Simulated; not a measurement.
# Li4Cd2As4, PBE: a self-consistent calculation at fixed positions

Program: an electronic-structure code (development build), plane waves with its own PAW datasets. The cell is a known structure type with other elements put in, at an estimated volume. It was generated, and needn't be a real material.

## Input

Lengths are in Å, energies in eV and positions fractional. Keys for the starting density, mixing and convergence are left out.

```yaml
crystal:
  lattice:
    - [3.907972, 0.0, 0.0]
    - [1.953986, -7.429358, 0.0]
    - [0.0, 0.0, -6.670337]
  atoms:
    - { symbol: Li, position: [0.29708, 0.40584, 0.39476] }
    - { symbol: Li, position: [0.70292, 0.59416, 0.89476] }
    - { symbol: Li, position: [0.46603, 0.06794, 0.73448] }
    - { symbol: Li, position: [0.53397, 0.93206, 0.23448] }
    - { symbol: Cd, position: [0.09575, 0.8085, 0.57788] }
    - { symbol: Cd, position: [0.90425, 0.1915, 0.07788] }
    - { symbol: As, position: [0.06294, 0.87412, 0.94128] }
    - { symbol: As, position: [0.93706, 0.12588, 0.44128] }
    - { symbol: As, position: [0.32509, 0.34982, 0.98596] }
    - { symbol: As, position: [0.67491, 0.65018, 0.48596] }
kpoints:
  mp_grid: { grid: [5, 3, 3], shift: [0.0, 0.5, 0.0] }
magnetization:
  spin_polarized: false
scf:
  occupations: { method: fermi_dirac, width: 0.065 }
  lower_state_search: "off"
hamiltonian:
  pseudopotentials: { kind: paw }
  xc: pbe
basis:
  ecutwfc: 420
```

## Result

- Free energy: -36752.4220 eV per cell, -3675.2422 eV per atom (its zero depends on the PAW datasets)
- Energy extrapolated to zero smearing: -36752.3707 eV per cell
- Valence electrons: 112
- k-points at the start of the run: 16
- Spin: not polarised

Electrons near each atom are the smooth valence density's integral over a sphere (radii in Å: Li 1.40, Cd 1.40, As 1.40). The spheres may overlap, only waves up to 11 Å⁻¹ are summed, and the values aren't ionic charges.

| Atom | Electrons |
|---|---|
| Li 1 | 2.57 |
| Li 2 | 2.57 |
| Li 3 | 2.70 |
| Li 4 | 2.70 |
| Cd 5 | 19.23 |
| Cd 6 | 19.23 |
| As 7 | 14.07 |
| As 8 | 14.07 |
| As 9 | 14.24 |
| As 10 | 14.24 |

Long-wave Fourier components of the smooth valence density, as its integral over the cell times exp(-iG·r), in electrons:

| h k l | d, Å | Re | Im |
|---|---|---|---|
| 0 1 0 | 7.429 | 17.0 | 0.00 |
| 0 1 1 | 4.963 | -19.2 | -29.4 |
| 0 1 -1 | 4.963 | 19.2 | -29.4 |
| 1 0 0 | 3.779 | 30.6 | 0.00 |
| 1 1 0 | 3.779 | 30.6 | 0.00 |
| 0 2 0 | 3.715 | -25.6 | 0.00 |
| 0 0 2 | 3.335 | 50.2 | -2.57 |
| 1 0 1 | 3.288 | 10.7 | -9.45 |
| 1 0 -1 | 3.288 | -10.7 | -9.45 |
| 1 1 1 | 3.288 | -10.7 | 9.45 |
| 1 1 -1 | 3.288 | 10.7 | 9.45 |
| 0 2 1 | 3.245 | -13.3 | 20.6 |
| 0 2 -1 | 3.245 | 13.3 | 20.6 |
| 1 2 0 | 3.068 | 21.4 | 0.00 |

This state isn't known to be the ground state.
